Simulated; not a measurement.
# Ag2Sc2O4, r2SCAN: a self-consistent calculation at fixed positions

Program: an electronic-structure code (development build), plane waves with its own PAW datasets. The cell is disordered. It was generated, and needn't be a real material.

## Input

Lengths are in Å, energies in eV and positions fractional. Keys for the starting density, mixing and convergence are left out.

```yaml
crystal:
  lattice:
    - [4.871896, 1.079255, 0.493935]
    - [0.525021, 4.880629, 0.836235]
    - [0.077096, -1.10875, 5.079924]
  atoms:
    - { symbol: Ag, position: [0.809544, 0.955169, 0.606792] }
    - { symbol: Ag, position: [0.478546, 0.644056, 0.827925] }
    - { symbol: Sc, position: [0.321457, 0.202645, 0.072848] }
    - { symbol: Sc, position: [0.722796, 0.472702, 0.314017] }
    - { symbol: O, position: [0.337802, 0.919577, 0.44779] }
    - { symbol: O, position: [0.917705, 0.028991, 0.019528] }
    - { symbol: O, position: [0.198769, 0.601676, 0.404578] }
    - { symbol: O, position: [0.998525, 0.647937, 0.916077] }
kpoints:
  mp_grid: { grid: [4, 4, 4], shift: [0.5, 0.5, 0.0] }
magnetization:
  spin_polarized: false
scf:
  occupations: { method: fermi_dirac, width: 0.012 }
  lower_state_search: "off"
hamiltonian:
  pseudopotentials: { kind: paw }
  xc: r2scan
basis:
  ecutwfc: 500
```

## Result

- Free energy: -21756.8954 eV per cell, -2719.6119 eV per atom (its zero depends on the PAW datasets)
- Energy extrapolated to zero smearing: -21756.8938 eV per cell
- Valence electrons: 84
- k-points at the start of the run: 32
- Spin: not polarised

Electrons near each atom are the smooth valence density's integral over a sphere (radii in Å: Ag 1.40, Sc 1.40, O 0.95). The spheres may overlap, only waves up to 11 Å⁻¹ are summed, and the values aren't ionic charges.

| Atom | Electrons |
|---|---|
| Ag 1 | 18.00 |
| Ag 2 | 18.02 |
| Sc 3 | 9.26 |
| Sc 4 | 9.27 |
| O 5 | 5.44 |
| O 6 | 5.45 |
| O 7 | 5.47 |
| O 8 | 5.43 |

Long-wave Fourier components of the smooth valence density, as the integral over the cell of the density times exp(-iG·r), in electrons:

| h k l | d, Å | Re | Im |
|---|---|---|---|
| 0 0 1 | 5.177 | -0.32 | 9.97 |
| 1 0 0 | 4.717 | -6.02 | 6.32 |
| 0 1 0 | 4.690 | 2.06 | 16.6 |
| 1 1 0 | 4.074 | 10.2 | 3.99 |
| 1 0 1 | 3.642 | -10.0 | -14.3 |
| 0 1 -1 | 3.601 | 7.12 | -10.6 |
| 0 1 1 | 3.362 | -23.8 | -0.61 |
| 1 0 -1 | 3.350 | 3.43 | -4.22 |
| 1 1 1 | 3.222 | -8.01 | 1.18 |
| 1 1 -1 | 3.182 | 3.81 | -13.2 |
| 1 -1 0 | 2.880 | 11.5 | 10.0 |
| 1 -1 1 | 2.623 | -10.5 | 5.00 |
| 0 0 2 | 2.588 | 6.20 | 6.41 |
| 2 1 0 | 2.463 | -9.87 | 26.1 |

This state isn't known to be the ground state.
